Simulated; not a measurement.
# Pt4Tb2, r2SCAN: a self-consistent calculation at fixed positions

Program: an electronic-structure code (development build), plane waves with its own PAW datasets. The cell is strained, with displaced atoms. It was generated, and needn't be a real material.

## Input

Lengths are in Å, energies in eV and positions fractional. Keys for the starting density, mixing and convergence are left out.

```yaml
crystal:
  lattice:
    - [-0.055182, 3.848734, 3.861422]
    - [3.857558, 0.001251, 3.804989]
    - [3.906603, 3.841347, -0.047794]
  atoms:
    - { symbol: Pt, position: [0.577668, 0.631383, 0.692343] }
    - { symbol: Pt, position: [0.057958, 0.640863, 0.687563] }
    - { symbol: Pt, position: [0.696263, 0.592123, 0.100197] }
    - { symbol: Pt, position: [0.597055, 0.11765, 0.595796] }
    - { symbol: Tb, position: [0.961025, 0.96923, 0.063251] }
    - { symbol: Tb, position: [0.180495, 0.308245, 0.255507] }
kpoints:
  mp_grid: { grid: [4, 4, 4], shift: [0.5, 0.0, 0.5] }
magnetization:
  spin_polarized: false
scf:
  occupations: { method: gaussian, width: 0.0634 }
hamiltonian:
  pseudopotentials: { kind: paw }
  xc: r2scan
basis:
  ecutwfc: 500
```

## Result

- Free energy: -70052.5920 eV per cell, -11675.4320 eV per atom (its zero depends on the PAW datasets)
- Energy extrapolated to zero smearing: -70052.5857 eV per cell
- Valence electrons: 110
- k-points at the start of the run: 32
- Spin: not polarised

Electrons near each atom are the smooth valence density's integral over a sphere (radii in Å: Pt 1.40, Tb 1.40). The spheres may overlap, only waves up to 11 Å⁻¹ are summed, and the values aren't ionic charges.

| Atom | Electrons |
|---|---|
| Pt 1 | 17.22 |
| Pt 2 | 17.52 |
| Pt 3 | 17.62 |
| Pt 4 | 17.18 |
| Tb 5 | 16.89 |
| Tb 6 | 16.94 |

Long-wave Fourier components of the smooth valence density, as the integral over the cell of the density times exp(-iG·r), in electrons:

| h k l | d, Å | Re | Im |
|---|---|---|---|
| 1 0 0 | 4.514 | 4.82 | 13.5 |
| 0 0 1 | 4.503 | 2.27 | 5.74 |
| 1 1 1 | 4.430 | -1.19 | -8.05 |
| 0 1 0 | 4.428 | -10.9 | 8.70 |
| 0 1 1 | 3.909 | -19.2 | 4.39 |
| 1 1 0 | 3.856 | -8.07 | 4.72 |
| 1 0 1 | 3.844 | 7.44 | -7.11 |
| 1 0 -1 | 2.783 | 20.8 | 16.5 |
| 1 -1 0 | 2.743 | 16.9 | -0.71 |
| 1 1 2 | 2.739 | 19.7 | 2.25 |
| 2 1 1 | 2.725 | 17.3 | 3.59 |
| 0 1 -1 | 2.720 | 17.8 | 9.84 |
| 1 2 1 | 2.709 | 21.2 | -3.84 |
| 1 -1 -1 | 2.369 | 14.7 | 15.6 |

This state isn't known to be the ground state. Spin polarisation was switched off, and a magnetic state may lie much lower.
